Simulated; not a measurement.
# Si2O4, PBE: a self-consistent calculation at fixed positions

Program: an electronic-structure code (development build), plane waves with its own PAW datasets. The cell matches entry 9005852 of the Crystallography Open Database, at 1.009 times its volume per atom.

## Input

Lengths are in Å, energies in eV and positions fractional. Keys for the starting density, mixing and convergence are left out.

```yaml
crystal:
  lattice:
    - [4.189798, 0.0, 0.0]
    - [0.0, 4.189798, 0.0]
    - [0.0, 0.0, 2.673475]
  atoms:
    - { symbol: Si, position: [0.0, 0.0, 0.0] }
    - { symbol: Si, position: [0.5, 0.5, 0.5] }
    - { symbol: O, position: [0.30615, 0.30615, 0.0] }
    - { symbol: O, position: [0.19385, 0.80615, 0.5] }
    - { symbol: O, position: [0.69385, 0.69385, 0.0] }
    - { symbol: O, position: [0.80615, 0.19385, 0.5] }
kpoints:
  mp_grid: { grid: [4, 4, 7], shift: [0.5, 0.5, 0.0] }
magnetization:
  spin_polarized: false
scf:
  occupations: { method: fermi_dirac }
  lower_state_search: "off"
hamiltonian:
  pseudopotentials: { kind: paw }
  xc: pbe
basis:
  ecutwfc: 420
```

## Result

- Free energy: -3546.9863 eV per cell, -591.1644 eV per atom (its zero depends on the PAW datasets)
- Energy extrapolated to zero smearing: -3546.9863 eV per cell
- Valence electrons: 32
- k-points at the start of the run: 12
- Spin: not polarised

Electrons near each atom are the smooth valence density's integral over a sphere (radii in Å: Si 1.40, O 0.95). The spheres may overlap, only waves up to 11 Å⁻¹ are summed, and the values aren't ionic charges.

| Atom | Electrons |
|---|---|
| Si 1 | 6.46 |
| Si 2 | 6.46 |
| O 3 | 5.99 |
| O 4 | 5.99 |
| O 5 | 5.99 |
| O 6 | 5.99 |

Long-wave Fourier components of the smooth valence density, as its integral over the cell times exp(-iG·r), in electrons:

| h k l | d, Å | Re | Im |
|---|---|---|---|
| 1 1 0 | 2.963 | 3.83 | 0.00 |
| 1 -1 0 | 2.963 | 3.83 | 0.00 |
| 0 1 1 | 2.254 | -4.44 | 0.00 |
| 0 1 -1 | 2.254 | -4.44 | 0.00 |
| 1 0 1 | 2.254 | -4.44 | 0.00 |
| 1 0 -1 | 2.254 | -4.44 | 0.00 |
| 0 2 0 | 2.095 | -9.58 | 0.00 |
| 2 0 0 | 2.095 | -9.58 | 0.00 |
| 1 1 1 | 1.985 | -10.8 | 0.00 |
| 1 1 -1 | 1.985 | -10.8 | 0.00 |
| 1 -1 1 | 1.985 | 10.8 | 0.00 |
| 1 -1 -1 | 1.985 | 10.8 | 0.00 |
| 1 2 0 | 1.874 | 6.92 | 0.00 |
| 1 -2 0 | 1.874 | -6.92 | 0.00 |

This state isn't known to be the ground state.
